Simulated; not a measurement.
# SmB2, PBE: a self-consistent calculation at fixed positions

Program: an electronic-structure code (development build), plane waves with its own PAW datasets. The cell matches entry 1510834 of the Crystallography Open Database, at 0.987 times its volume per atom.

## Input

Lengths are in Å, energies in eV and positions fractional. Keys for the starting density, mixing and convergence are left out.

```yaml
crystal:
  lattice:
    - [1.647755, 2.853992, 0.0]
    - [-1.647755, 2.853992, 0.0]
    - [0.0, 0.0, 4.001407]
  atoms:
    - { symbol: Sm, position: [0.0, 0.0, 0.0] }
    - { symbol: B, position: [0.3333, 0.3334, 0.5] }
    - { symbol: B, position: [0.6666, 0.6667, 0.5] }
kpoints:
  mp_grid: { grid: [6, 6, 5], shift: [0.0, 0.0, 0.0] }
magnetization:
  spin_polarized: false
scf:
  occupations: { method: cold, width: 0.0474 }
  lower_state_search: "off"
hamiltonian:
  pseudopotentials: { kind: paw }
  xc: pbe
basis:
  ecutwfc: 420
```

## Result

- Free energy: -8553.0485 eV per cell, -2851.0162 eV per atom (its zero depends on the PAW datasets)
- Energy extrapolated to zero smearing: -8553.0473 eV per cell
- Valence electrons: 22
- k-points at the start of the run: 39
- Spin: not polarised

Electrons near each atom are the smooth valence density's integral over a sphere (radii in Å: Sm 1.40, B 1.15). The spheres may overlap, only waves up to 11 Å⁻¹ are summed, and the values aren't ionic charges.

| Atom | Electrons |
|---|---|
| Sm 1 | 13.92 |
| B 2 | 2.91 |
| B 3 | 2.91 |

Long-wave Fourier components of the smooth valence density, as its integral over the cell times exp(-iG·r), in electrons:

| h k l | d, Å | Re | Im |
|---|---|---|---|
| 0 0 1 | 4.001 | 7.03 | 0.00 |
| 0 1 0 | 2.854 | 6.89 | 0.00 |
| 1 0 0 | 2.854 | 6.89 | 0.00 |
| 1 1 0 | 2.854 | 6.89 | 0.00 |
| 0 1 1 | 2.324 | 7.17 | 0.00 |
| 0 1 -1 | 2.324 | 7.17 | 0.00 |
| 1 0 1 | 2.324 | 7.17 | 0.00 |
| 1 0 -1 | 2.324 | 7.17 | 0.00 |
| 1 1 1 | 2.324 | 7.17 | 0.00 |
| 1 1 -1 | 2.324 | 7.17 | 0.00 |
| 0 0 2 | 2.001 | 5.89 | 0.00 |
| 1 -1 0 | 1.648 | 3.51 | 0.00 |
| 1 2 0 | 1.648 | 3.51 | 0.00 |
| 2 1 0 | 1.648 | 3.51 | 0.00 |

This state isn't known to be the ground state.
